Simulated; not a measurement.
# Pt3PdIn4Y4, PBE: a self-consistent calculation at fixed positions

Program: an electronic-structure code (development build), plane waves with its own PAW datasets. The cell is a crystal's, with a point defect. It was generated, and needn't be a real material.

## Input

Lengths are in Å, energies in eV and positions fractional. Keys for the starting density, mixing and convergence are left out.

```yaml
crystal:
  lattice:
    - [7.440086, -0.066142, -0.000271]
    - [-0.039722, 4.367628, 0.028857]
    - [-0.000311, 0.055153, 8.595893]
  atoms:
    - { symbol: Pt, position: [0.277524, 0.221887, 0.392794] }
    - { symbol: Pt, position: [0.223317, 0.685056, 0.902497] }
    - { symbol: Pt, position: [0.783634, 0.275514, 0.122862] }
    - { symbol: Pd, position: [0.731595, 0.795881, 0.610272] }
    - { symbol: In, position: [0.128244, 0.189221, 0.046512] }
    - { symbol: In, position: [0.344749, 0.735423, 0.566225] }
    - { symbol: In, position: [0.662528, 0.24253, 0.408888] }
    - { symbol: In, position: [0.853425, 0.76936, 0.948187] }
    - { symbol: "Y", position: [0.022967, 0.233479, 0.659911] }
    - { symbol: "Y", position: [0.441135, 0.795955, 0.195031] }
    - { symbol: "Y", position: [0.538052, 0.253485, 0.815784] }
    - { symbol: "Y", position: [0.939836, 0.777303, 0.327305] }
kpoints:
  mp_grid: { grid: [3, 4, 2], shift: [0.0, 0.5, 0.0] }
magnetization:
  spin_polarized: false
scf:
  occupations: { method: fermi_dirac }
  lower_state_search: "off"
hamiltonian:
  pseudopotentials: { kind: paw }
  xc: pbe
basis:
  ecutwfc: 420
```

## Result

- Free energy: -82337.1360 eV per cell, -6861.4280 eV per atom (its zero depends on the PAW datasets)
- Energy extrapolated to zero smearing: -82337.0111 eV per cell
- Valence electrons: 168
- k-points at the start of the run: 12
- Spin: not polarised

Electrons near each atom are the smooth valence density's integral over a sphere (radii in Å: Pt 1.40, Pd 1.40, In 1.40, Y 1.40). The spheres may overlap, only waves up to 11 Å⁻¹ are summed, and the values aren't ionic charges.

| Atom | Electrons |
|---|---|
| Pt 1 | 17.02 |
| Pt 2 | 17.02 |
| Pt 3 | 17.09 |
| Pd 4 | 17.33 |
| In 5 | 11.71 |
| In 6 | 11.58 |
| In 7 | 11.68 |
| In 8 | 11.62 |
| Y 9 | 8.79 |
| Y 10 | 8.81 |
| Y 11 | 8.72 |
| Y 12 | 8.85 |

Long-wave Fourier components of the smooth valence density, as its integral over the cell times exp(-iG·r), in electrons:

| h k l | d, Å | Re | Im |
|---|---|---|---|
| 0 0 1 | 8.595 | -1.18 | -3.67 |
| 1 0 0 | 7.439 | 4.13 | 2.29 |
| 1 0 1 | 5.625 | 20.1 | -1.46 |
| 1 0 -1 | 5.625 | 15.0 | -1.99 |
| 0 1 0 | 4.367 | 7.14 | -0.61 |
| 0 0 2 | 4.298 | 19.6 | 0.97 |
| 0 1 1 | 3.914 | -29.5 | -3.68 |
| 0 1 -1 | 3.873 | 16.8 | 4.52 |
| 1 -1 0 | 3.796 | 0.03 | 4.46 |
| 1 1 0 | 3.737 | 2.43 | 3.08 |
| 1 0 2 | 3.721 | 31.4 | -9.68 |
| 1 0 -2 | 3.721 | -17.5 | -2.46 |
| 2 0 0 | 3.720 | -38.1 | 6.43 |
| 1 -1 -1 | 3.487 | -5.11 | -6.07 |

This state isn't known to be the ground state.
